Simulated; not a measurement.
# Te4K4Cd2, r2SCAN: a self-consistent calculation at fixed positions

Program: an electronic-structure code (development build), plane waves with its own PAW datasets. The cell is a known structure type with other elements put in, then strained and with its atoms displaced. It was generated, and needn't be a real material.

## Input

Lengths are in Å, energies in eV and positions fractional. Keys for the starting density, mixing and convergence are left out.

```yaml
crystal:
  lattice:
    - [-0.0003, 0.000423, 7.089621]
    - [7.714675, -4.1e-05, -0.000327]
    - [3.857449, 7.274734, -3.54454]
  atoms:
    - { symbol: Te, position: [0.893252, 0.299547, 0.779551] }
    - { symbol: Te, position: [0.107225, 0.688459, 0.210991] }
    - { symbol: Te, position: [0.614303, 0.101863, 0.211054] }
    - { symbol: Te, position: [0.389016, 0.906704, 0.784356] }
    - { symbol: K, position: [0.141448, 0.180979, 0.28691] }
    - { symbol: K, position: [0.867572, 0.817546, 0.710653] }
    - { symbol: K, position: [0.355161, 0.477444, 0.706366] }
    - { symbol: K, position: [0.629818, 0.532914, 0.278327] }
    - { symbol: Cd, position: [0.239931, 0.012237, 0.982717] }
    - { symbol: Cd, position: [0.753349, 0.004423, 0.003754] }
kpoints:
  mp_grid: { grid: [3, 3, 3], shift: [0.0, 0.0, 0.0] }
magnetization:
  spin_polarized: false
scf:
  occupations: { method: fermi_dirac }
  lower_state_search: "off"
hamiltonian:
  pseudopotentials: { kind: paw }
  xc: r2scan
basis:
  ecutwfc: 500
```

## Result

- Free energy: -50695.8592 eV per cell, -5069.5859 eV per atom (its zero depends on the PAW datasets)
- Energy extrapolated to zero smearing: -50695.8592 eV per cell
- Valence electrons: 140
- k-points at the start of the run: 14
- Spin: not polarised

Electrons near each atom are the smooth valence density's integral over a sphere (radii in Å: Te 1.40, K 1.40, Cd 1.40). The spheres may overlap, only waves up to 11 Å⁻¹ are summed, and the values aren't ionic charges.

| Atom | Electrons |
|---|---|
| Te 1 | 14.20 |
| Te 2 | 14.17 |
| Te 3 | 14.17 |
| Te 4 | 14.18 |
| K 5 | 7.81 |
| K 6 | 7.80 |
| K 7 | 7.80 |
| K 8 | 7.80 |
| Cd 9 | 18.76 |
| Cd 10 | 18.75 |

Long-wave Fourier components of the smooth valence density, as its integral over the cell times exp(-iG·r), in electrons:

| h k l | d, Å | Re | Im |
|---|---|---|---|
| 0 0 1 | 7.275 | 42.5 | 1.61 |
| 0 1 0 | 6.816 | 41.3 | -2.37 |
| 0 1 1 | 6.816 | 40.8 | 1.35 |
| 1 0 0 | 6.374 | 2.20 | -0.53 |
| 1 0 -1 | 6.373 | -1.96 | -0.40 |
| 1 -1 -1 | 5.220 | -0.49 | -0.15 |
| 1 1 0 | 5.220 | 3.76 | 0.78 |
| 1 -1 0 | 4.242 | -20.4 | 0.95 |
| 1 1 1 | 4.241 | 25.9 | 0.50 |
| 1 -1 -2 | 4.241 | 20.7 | -1.93 |
| 1 1 -1 | 4.241 | -24.6 | 0.53 |
| 0 1 -1 | 4.106 | 35.9 | -4.00 |
| 0 1 2 | 4.106 | 35.2 | 3.23 |
| 1 0 1 | 4.003 | 3.71 | 1.25 |

This state isn't known to be the ground state.
